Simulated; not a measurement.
# Ca2Cu2F8, PBE +U: a self-consistent calculation at fixed positions

Program: an electronic-structure code (development build), plane waves with its own PAW datasets. The cell matches entry 1534090 of the Crystallography Open Database, at 0.965 times its volume per atom.

## Input

Lengths are in Å, energies in eV and positions fractional. Keys for the starting density, mixing and convergence are left out.

```yaml
crystal:
  lattice:
    - [-2.65647422, 2.65647422, 5.09853337]
    - [2.65647422, -2.65647422, 5.09853337]
    - [2.65647422, 2.65647422, -5.09853337]
  atoms:
    - { symbol: Ca, position: [0.25, 0.25, 0.0] }
    - { symbol: Ca, position: [0.75, 0.75, 0.0] }
    - { symbol: Cu, position: [0.5, 0.0, 0.5] }
    - { symbol: Cu, position: [0.0, 0.5, 0.5] }
    - { symbol: F, position: [0.8038, 0.3038, 0.8514] }
    - { symbol: F, position: [0.3038, 0.4524, 0.5] }
    - { symbol: F, position: [0.4524, 0.9524, 0.1486] }
    - { symbol: F, position: [0.9524, 0.8038, 0.5] }
    - { symbol: F, position: [0.6962, 0.5476, 0.5] }
    - { symbol: F, position: [0.1962, 0.6962, 0.1486] }
    - { symbol: F, position: [0.0476, 0.1962, 0.5] }
    - { symbol: F, position: [0.5476, 0.0476, 0.8514] }
kpoints:
  mp_grid: { grid: [4, 4, 5], shift: [0.0, 0.0, 0.0] }
magnetization:
  spin_polarized: true
scf:
  occupations: { method: methfessel_paxton, width: 0.0618 }
hamiltonian:
  pseudopotentials: { kind: paw }
  xc: pbe
  hubbard:
    projectors: all-electron-ortho-atomic
    sites: [{ species: Cu, l: d, u: 4.94, j: 0.53 }]
total_charge: 1
basis:
  ecutwfc: 420
```

## Result

- Free energy: -23364.8183 eV per cell, -1947.0682 eV per atom (its zero depends on the PAW datasets)
- Energy extrapolated to zero smearing: -23364.8178 eV per cell
- Valence electrons: 113
- k-points at the start of the run: 27
- Spin: collinear
- Total spin moment of the cell: about 1.0 μB

Electrons near each atom are the smooth valence density's integral over a sphere (radii in Å: Ca 1.40, Cu 1.40, F 0.96). The spheres may overlap, only waves up to 11 Å⁻¹ are summed, and the values aren't ionic charges. The spin moments are the program's own, from other spheres that don't overlap.

| Atom | Electrons | Spin moment, μB |
|---|---|---|
| Ca 1 | 8.58 | 0.00 |
| Ca 2 | 8.58 | 0.00 |
| Cu 3 | 19.20 | 0.52 |
| Cu 4 | 19.20 | 0.52 |
| F 5 | 6.70 | -0.01 |
| F 6 | 6.70 | -0.01 |
| F 7 | 6.70 | -0.01 |
| F 8 | 6.70 | -0.01 |
| F 9 | 6.70 | -0.01 |
| F 10 | 6.70 | -0.01 |
| F 11 | 6.70 | -0.01 |
| F 12 | 6.70 | -0.01 |

Long-wave Fourier components of the smooth valence density, as its integral over the cell times exp(-iG·r), in electrons:

| h k l | d, Å | Re | Im |
|---|---|---|---|
| 1 1 -1 | 5.098 | 16.2 | 0.00 |
| 0 0 1 | 3.757 | -27.7 | 0.00 |
| 1 -1 0 | 3.757 | -27.7 | 0.00 |
| 0 2 -1 | 3.024 | -39.7 | 0.00 |
| 1 1 0 | 3.024 | -39.7 | 0.00 |
| 1 1 -2 | 3.024 | -39.7 | 0.00 |
| 2 0 -1 | 3.024 | -39.7 | 0.00 |
| 1 -1 1 | 2.656 | 13.0 | 0.00 |
| 1 -1 -1 | 2.656 | 13.0 | 0.00 |
| 2 2 -2 | 2.549 | -3.21 | 0.00 |
| 0 2 0 | 2.356 | 17.1 | 0.00 |
| 0 2 -2 | 2.356 | 17.1 | 0.00 |
| 2 0 0 | 2.356 | 17.1 | 0.00 |
| 2 0 -2 | 2.356 | 17.1 | 0.00 |

This state isn't known to be the ground state.
